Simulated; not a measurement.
# ZrS, PBE: a self-consistent calculation at fixed positions

Program: an electronic-structure code (development build), plane waves with its own PAW datasets. The cell is strained, with displaced atoms. It was generated, and needn't be a real material.

## Input

Lengths are in Å, energies in eV and positions fractional. Keys for the starting density, mixing and convergence are left out.

```yaml
crystal:
  lattice:
    - [0.005062, 2.68269, 2.537093]
    - [2.636577, -0.033801, 2.575956]
    - [2.614616, 2.699591, -0.01184]
  atoms:
    - { symbol: Zr, position: [0.992542, 0.999695, 0.992605] }
    - { symbol: S, position: [0.502117, 0.516142, 0.512752] }
kpoints:
  mp_grid: { grid: [6, 6, 6], shift: [0.0, 0.0, 0.0] }
magnetization:
  spin_polarized: false
scf:
  occupations: { method: fermi_dirac }
  lower_state_search: "off"
hamiltonian:
  pseudopotentials: { kind: paw }
  xc: pbe
basis:
  ecutwfc: 420
```

## Result

- Free energy: -5088.5935 eV per cell, -2544.2967 eV per atom (its zero depends on the PAW datasets)
- Energy extrapolated to zero smearing: -5088.5712 eV per cell
- Valence electrons: 18
- k-points at the start of the run: 112
- Spin: not polarised

Electrons near each atom are the smooth valence density's integral over a sphere (radii in Å: Zr 1.40, S 1.32). The spheres may overlap, only waves up to 11 Å⁻¹ are summed, and the values aren't ionic charges.

| Atom | Electrons |
|---|---|
| Zr 1 | 10.14 |
| S 2 | 5.65 |

Long-wave Fourier components of the smooth valence density, as its integral over the cell times exp(-iG·r), in electrons:

| h k l | d, Å | Re | Im |
|---|---|---|---|
| 0 1 0 | 3.072 | 3.36 | 0.31 |
| 0 0 1 | 3.038 | 3.31 | 0.52 |
| 1 1 1 | 3.021 | 3.32 | 1.13 |
| 1 0 0 | 3.012 | 3.28 | 0.32 |
| 1 0 1 | 2.708 | 7.34 | 0.29 |
| 0 1 1 | 2.623 | 6.93 | -0.12 |
| 1 1 0 | 2.562 | 6.64 | 0.02 |
| 1 -1 0 | 1.890 | 3.42 | 0.18 |
| 0 1 -1 | 1.879 | 3.35 | -0.14 |
| 1 1 2 | 1.878 | 3.31 | 0.21 |
| 2 1 1 | 1.843 | 3.12 | 0.25 |
| 1 2 1 | 1.842 | 3.09 | 0.08 |
| 1 0 -1 | 1.823 | 3.03 | 0.03 |
| 1 -1 1 | 1.633 | 1.77 | 0.13 |

This state isn't known to be the ground state.
